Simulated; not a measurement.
# V6B4, r2SCAN: a self-consistent calculation at fixed positions

Program: an electronic-structure code (development build), plane waves with its own PAW datasets. The cell is a slab in vacuum. It was generated, and needn't be a real material.

## Input

Lengths are in Å, energies in eV and positions fractional. Keys for the starting density, mixing and convergence are left out.

```yaml
crystal:
  lattice:
    - [6.052354, 0.0, 0.0]
    - [0.008695, -3.001949, 0.0]
    - [0.0, 0.0, 14.225776]
  atoms:
    - { symbol: V, position: [0.974143, 0.946243, 0.317315] }
    - { symbol: V, position: [0.477249, 0.957292, 0.098366] }
    - { symbol: V, position: [0.161259, 0.457047, 0.179473] }
    - { symbol: V, position: [0.296322, 0.449715, 0.38144] }
    - { symbol: V, position: [0.842904, 0.525662, 0.02627] }
    - { symbol: V, position: [0.651974, 0.385246, 0.244684] }
    - { symbol: B, position: [0.365351, 0.905071, 0.262259] }
    - { symbol: B, position: [0.116131, 0.955855, 0.051306] }
    - { symbol: B, position: [0.593619, 0.985987, 0.34712] }
    - { symbol: B, position: [0.843776, 0.993766, 0.144453] }
kpoints:
  mp_grid: { grid: [3, 6, 1], shift: [0.0, 0.5, 0.0] }
magnetization:
  spin_polarized: false
scf:
  occupations: { method: gaussian, width: 0.0336 }
  lower_state_search: "off"
hamiltonian:
  pseudopotentials: { kind: paw }
  xc: r2scan
basis:
  ecutwfc: 500
```

## Result

- Free energy: -18124.4743 eV per cell, -1812.4474 eV per atom (its zero depends on the PAW datasets)
- Energy extrapolated to zero smearing: -18124.4701 eV per cell
- Valence electrons: 90
- k-points at the start of the run: 9
- Spin: not polarised

Electrons near each atom are the smooth valence density's integral over a sphere (radii in Å: V 1.40, B 1.15). The spheres may overlap, only waves up to 11 Å⁻¹ are summed, and the values aren't ionic charges.

| Atom | Electrons |
|---|---|
| V 1 | 12.20 |
| V 2 | 12.16 |
| V 3 | 12.41 |
| V 4 | 12.14 |
| V 5 | 12.17 |
| V 6 | 12.73 |
| B 7 | 3.06 |
| B 8 | 2.70 |
| B 9 | 2.97 |
| B 10 | 2.86 |

Long-wave Fourier components of the smooth valence density, as the integral over the cell of the density times exp(-iG·r), in electrons:

| h k l | d, Å | Re | Im |
|---|---|---|---|
| 0 0 1 | 14.226 | 16.9 | -62.3 |
| 0 0 2 | 7.113 | -13.3 | -5.63 |
| 1 0 0 | 6.052 | 1.94 | -1.65 |
| 1 0 1 | 5.569 | -3.06 | 10.4 |
| 1 0 -1 | 5.569 | 5.01 | 9.94 |
| 0 0 3 | 4.742 | 13.7 | -8.51 |
| 1 0 2 | 4.609 | 4.60 | 7.35 |
| 1 0 -2 | 4.609 | -3.45 | -2.03 |
| 1 0 3 | 3.733 | -1.15 | 13.6 |
| 1 0 -3 | 3.733 | 17.9 | 3.83 |
| 0 0 4 | 3.556 | -3.76 | -11.7 |
| 1 0 4 | 3.066 | 16.9 | 17.6 |
| 1 0 -4 | 3.066 | -5.50 | 22.4 |
| 2 0 0 | 3.026 | -0.87 | 1.55 |

This state isn't known to be the ground state.
